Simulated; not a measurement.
# S2F2Ho2, HSE06: a self-consistent calculation at fixed positions

Program: an electronic-structure code (development build), plane waves with its own PAW datasets. The cell is a known structure type with other elements put in, at an estimated volume. It was generated, and needn't be a real material.

## Input

Lengths are in Å, energies in eV and positions fractional. Keys for the starting density, mixing and convergence are left out.

```yaml
crystal:
  lattice:
    - [3.776265, 0.0, 0.0]
    - [0.0, 3.776265, 0.0]
    - [0.0, 0.0, 6.757283]
  atoms:
    - { symbol: S, position: [0.25, 0.25, 0.645] }
    - { symbol: S, position: [0.75, 0.75, 0.355] }
    - { symbol: F, position: [0.75, 0.25, 0.0] }
    - { symbol: F, position: [0.25, 0.75, 0.0] }
    - { symbol: Ho, position: [0.25, 0.25, 0.2295], spin: 4.0 }
    - { symbol: Ho, position: [0.75, 0.75, 0.7705], spin: 4.0 }
kpoints:
  mp_grid: { grid: [5, 5, 3], shift: [0, 0, 0] }
magnetization:
  spin_polarized: true
scf:
  occupations: { method: fermi_dirac, width: 0.0909 }
hamiltonian:
  pseudopotentials: { kind: paw }
  xc: hse06
basis:
  ecutwfc: 420
```

## Result

- Free energy: -26074.3998 eV per cell, -4345.7333 eV per atom (its zero depends on the PAW datasets)
- Energy extrapolated to zero smearing: -26074.3998 eV per cell
- Valence electrons: 68
- k-points at the start of the run: 12
- Spin: collinear
- Total spin moment of the cell: about 8.0 μB

Electrons near each atom are the smooth valence density's integral over a sphere (radii in Å: S 1.32, F 0.96, Ho 1.40). The spheres may overlap, only waves up to 11 Å⁻¹ are summed, and the values aren't ionic charges. The spin moments are the program's own, from other spheres that don't overlap.

| Atom | Electrons | Spin moment, μB |
|---|---|---|
| S 1 | 5.50 | -0.01 |
| S 2 | 5.50 | -0.01 |
| F 3 | 6.77 | 0.00 |
| F 4 | 6.77 | 0.00 |
| Ho 5 | 18.63 | 3.98 |
| Ho 6 | 18.63 | 3.98 |

Long-wave Fourier components of the smooth valence density, as its integral over the cell times exp(-iG·r), in electrons:

| h k l | d, Å | Re | Im |
|---|---|---|---|
| 0 0 1 | 6.757 | 11.7 | 0.00 |
| 0 0 2 | 3.379 | -18.0 | 0.00 |
| 0 1 1 | 3.296 | -23.1 | 0.00 |
| 0 1 -1 | 3.296 | 23.1 | 0.00 |
| 1 0 1 | 3.296 | -23.1 | 0.00 |
| 1 0 -1 | 3.296 | 23.1 | 0.00 |
| 1 1 0 | 2.670 | -18.5 | 0.00 |
| 1 -1 0 | 2.670 | 18.5 | 0.00 |
| 0 1 2 | 2.518 | -9.54 | 0.00 |
| 0 1 -2 | 2.518 | 9.54 | 0.00 |
| 1 0 2 | 2.518 | -9.54 | 0.00 |
| 1 0 -2 | 2.518 | 9.54 | 0.00 |
| 1 1 1 | 2.483 | 9.01 | 0.00 |
| 1 1 -1 | 2.483 | 9.01 | 0.00 |

This state isn't known to be the ground state. A hybrid can settle in a wrong state on a partly filled d or f shell, so these values are doubtful.
